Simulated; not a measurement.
# Si2Ni6Y6, PBE: a self-consistent calculation at fixed positions

Program: an electronic-structure code (development build), plane waves with its own PAW datasets. The cell is a known structure type with other elements put in, then strained and with its atoms displaced. It was generated, and needn't be a real material.

## Input

Lengths are in Å, energies in eV and positions fractional. Keys for the starting density, mixing and convergence are left out.

```yaml
crystal:
  lattice:
    - [3.994462, 0.001883, -0.002323]
    - [1.994909, -4.926232, -0.004334]
    - [0.007374, -0.008166, -12.680817]
  atoms:
    - { symbol: Si, position: [0.031789, 0.005575, 0.010428] }
    - { symbol: Si, position: [0.014115, 0.003831, 0.4805] }
    - { symbol: Ni, position: [0.66098, 0.63989, 0.735199] }
    - { symbol: Ni, position: [0.297172, 0.399306, 0.258681] }
    - { symbol: "Y", position: [0.039241, 0.976412, 0.742373] }
    - { symbol: "Y", position: [0.998973, 0.997801, 0.273423] }
    - { symbol: Ni, position: [0.549237, 0.871856, 0.910837] }
    - { symbol: Ni, position: [0.493497, 0.14984, 0.405131] }
    - { symbol: Ni, position: [0.396485, 0.181581, 0.074503] }
    - { symbol: Ni, position: [0.630091, 0.869559, 0.590452] }
    - { symbol: "Y", position: [0.29306, 0.44827, 0.896094] }
    - { symbol: "Y", position: [0.661004, 0.610323, 0.412436] }
    - { symbol: "Y", position: [0.713757, 0.618328, 0.131257] }
    - { symbol: "Y", position: [0.259128, 0.444022, 0.603348] }
kpoints:
  mp_grid: { grid: [5, 4, 2], shift: [0.5, 0.5, 0.5] }
magnetization:
  spin_polarized: false
scf:
  occupations: { method: fermi_dirac }
  lower_state_search: "off"
hamiltonian:
  pseudopotentials: { kind: paw }
  xc: pbe
basis:
  ecutwfc: 420
```

## Result

- Free energy: -59407.5182 eV per cell, -4243.3942 eV per atom (its zero depends on the PAW datasets)
- Energy extrapolated to zero smearing: -59407.3485 eV per cell
- Valence electrons: 182
- k-points at the start of the run: 20
- Spin: not polarised

Electrons near each atom are the smooth valence density's integral over a sphere (radii in Å: Si 1.40, Ni 1.38, Y 1.40). The spheres may overlap, only waves up to 11 Å⁻¹ are summed, and the values aren't ionic charges.

| Atom | Electrons |
|---|---|
| Si 1 | 3.59 |
| Si 2 | 3.78 |
| Ni 3 | 17.99 |
| Ni 4 | 17.81 |
| Y 5 | 9.10 |
| Y 6 | 9.15 |
| Ni 7 | 17.83 |
| Ni 8 | 18.20 |
| Ni 9 | 17.92 |
| Ni 10 | 18.06 |
| Y 11 | 8.95 |
| Y 12 | 9.13 |
| Y 13 | 8.94 |
| Y 14 | 9.05 |

Long-wave Fourier components of the smooth valence density, as its integral over the cell times exp(-iG·r), in electrons:

| h k l | d, Å | Re | Im |
|---|---|---|---|
| 0 0 1 | 12.681 | -5.24 | -0.13 |
| 0 0 2 | 6.340 | -6.15 | 1.90 |
| 0 1 0 | 4.927 | 8.98 | 5.09 |
| 0 1 1 | 4.595 | -39.5 | 0.53 |
| 0 1 -1 | 4.591 | 38.9 | -7.74 |
| 0 0 3 | 4.227 | 12.3 | 0.56 |
| 0 1 2 | 3.893 | 27.0 | -1.04 |
| 0 1 -2 | 3.888 | 18.6 | -12.3 |
| 1 0 0 | 3.703 | -54.0 | 1.17 |
| 1 1 0 | 3.701 | -49.7 | 11.0 |
| 1 0 1 | 3.555 | -23.8 | -15.3 |
| 1 0 -1 | 3.554 | 21.5 | -11.7 |
| 1 1 1 | 3.554 | 23.7 | -9.58 |
| 1 1 -1 | 3.551 | -30.4 | -4.66 |

This state isn't known to be the ground state.
